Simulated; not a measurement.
# O2LiCr, HSE06: a self-consistent calculation at fixed positions

Program: an electronic-structure code (development build), plane waves with its own PAW datasets. The cell is strained, with displaced atoms. It was generated, and needn't be a real material.

## Input

Lengths are in Å, energies in eV and positions fractional. Keys for the starting density, mixing and convergence are left out.

```yaml
crystal:
  lattice:
    - [2.990983, 0.019511, 0.002275]
    - [-1.478595, 2.609739, -0.00626]
    - [-0.007491, -1.756134, 4.944637]
  atoms:
    - { symbol: O, position: [0.210857, 0.462916, 0.744269] }
    - { symbol: O, position: [0.739486, 0.514887, 0.280467] }
    - { symbol: Li, position: [0.993762, 0.008031, 0.00733] }
    - { symbol: Cr, position: [0.490042, 0.993733, 0.517082], spin: 3.0 }
kpoints:
  mp_grid: { grid: [4, 4, 2], shift: [0, 0, 0] }
magnetization:
  spin_polarized: true
scf:
  occupations: { method: gaussian, width: 0.0122 }
hamiltonian:
  pseudopotentials: { kind: paw }
  xc: hse06
basis:
  ecutwfc: 420
```

## Result

The hybrid ran on the mesh above. Its free energy and density were then corrected to a 7×7×4 mesh, by adding the change that a PBE run showed between the two meshes.

- Free energy: -4719.7549 eV per cell, -1179.9387 eV per atom (its zero depends on the PAW datasets)
- Valence electrons: 29
- k-points at the start of the run: 20
- Spin: collinear
- Total spin moment of the cell: about 3.0 μB

Electrons near each atom are the smooth valence density's integral over a sphere (radii in Å: O 0.95, Li 1.40, Cr 1.40). The spheres may overlap, only waves up to 11 Å⁻¹ are summed, and the values aren't ionic charges. The spin moments are the program's own, from other spheres that don't overlap.

| Atom | Electrons | Spin moment, μB |
|---|---|---|
| O 1 | 5.73 | 0.00 |
| O 2 | 5.71 | -0.01 |
| Li 3 | 3.07 | 0.00 |
| Cr 4 | 13.56 | 2.53 |

Long-wave Fourier components of the smooth valence density, as the integral over the cell of the density times exp(-iG·r), in electrons:

| h k l | d, Å | Re | Im |
|---|---|---|---|
| 0 0 1 | 4.941 | -10.4 | 1.22 |
| 0 1 -1 | 2.581 | -6.93 | -1.28 |
| 1 0 0 | 2.572 | -5.85 | -0.35 |
| 1 -1 0 | 2.543 | -5.94 | 0.02 |
| 0 0 2 | 2.471 | 2.09 | -0.71 |
| 0 1 0 | 2.467 | 2.07 | -0.31 |
| 1 0 -1 | 2.464 | 2.05 | -0.31 |
| 1 -1 1 | 2.442 | 1.94 | -0.67 |
| 0 1 -2 | 2.143 | 14.9 | 3.33 |
| 1 0 1 | 2.134 | 15.1 | 0.18 |
| 1 -1 -1 | 2.116 | 14.8 | 2.17 |
| 1 0 -2 | 1.960 | -4.02 | -1.33 |
| 0 1 1 | 1.959 | -3.39 | 0.28 |
| 1 -1 2 | 1.951 | -3.97 | 1.16 |

This state isn't known to be the ground state. The atoms' spin moments are those before the correction to the finer mesh. A hybrid can settle in a wrong state on a partly filled d or f shell, so these values are doubtful.
